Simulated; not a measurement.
# Ba2Sb2Li2, PBE: a self-consistent calculation at fixed positions

Program: an electronic-structure code (development build), plane waves with its own PAW datasets. The cell matches entry 2200086 of the Crystallography Open Database, at 1.013 times its volume per atom.

## Input

Lengths are in Å, energies in eV and positions fractional. Keys for the starting density, mixing and convergence are left out.

```yaml
crystal:
  lattice:
    - [4.919992, 0.0, 0.0]
    - [-2.459996, 4.260843, 0.0]
    - [0.0, 0.0, 9.054104]
  atoms:
    - { symbol: Ba, position: [0.0, 0.0, 0.0] }
    - { symbol: Ba, position: [0.0, 0.0, 0.5] }
    - { symbol: Sb, position: [0.6667, 0.3333, 0.25] }
    - { symbol: Sb, position: [0.3334, 0.6667, 0.75] }
    - { symbol: Li, position: [0.3333, 0.6667, 0.25] }
    - { symbol: Li, position: [0.6666, 0.3333, 0.75] }
kpoints:
  mp_grid: { grid: [4, 4, 2], shift: [0.0, 0.0, 0.5] }
magnetization:
  spin_polarized: false
scf:
  occupations: { method: fermi_dirac }
  lower_state_search: "off"
hamiltonian:
  pseudopotentials: { kind: paw }
  xc: pbe
basis:
  ecutwfc: 420
```

## Result

- Free energy: -25283.2088 eV per cell, -4213.8681 eV per atom (its zero depends on the PAW datasets)
- Energy extrapolated to zero smearing: -25283.2078 eV per cell
- Valence electrons: 56
- k-points at the start of the run: 7
- Spin: not polarised

Electrons near each atom are the smooth valence density's integral over a sphere (radii in Å: Ba 1.40, Sb 1.40, Li 1.40). The spheres may overlap, only waves up to 11 Å⁻¹ are summed, and the values aren't ionic charges.

| Atom | Electrons |
|---|---|
| Ba 1 | 7.35 |
| Ba 2 | 7.35 |
| Sb 3 | 13.19 |
| Sb 4 | 13.19 |
| Li 5 | 2.63 |
| Li 6 | 2.63 |

Long-wave Fourier components of the smooth valence density, as its integral over the cell times exp(-iG·r), in electrons:

| h k l | d, Å | Re | Im |
|---|---|---|---|
| 0 0 2 | 4.527 | -16.3 | 0.00 |
| 0 1 0 | 4.261 | -2.50 | 0.00 |
| 1 0 0 | 4.261 | -2.51 | 0.00 |
| 1 -1 0 | 4.261 | -2.51 | 0.00 |
| 0 1 1 | 3.855 | -15.0 | 0.00 |
| 0 1 -1 | 3.855 | 15.0 | 0.00 |
| 1 0 1 | 3.855 | 15.0 | -0.01 |
| 1 0 -1 | 3.855 | -15.0 | 0.01 |
| 1 -1 1 | 3.855 | -15.0 | 0.01 |
| 1 -1 -1 | 3.855 | 15.0 | -0.01 |
| 0 1 2 | 3.103 | 18.3 | 0.00 |
| 0 1 -2 | 3.103 | 18.3 | 0.00 |
| 1 0 2 | 3.103 | 18.3 | 0.00 |
| 1 0 -2 | 3.103 | 18.3 | 0.00 |

This state isn't known to be the ground state.
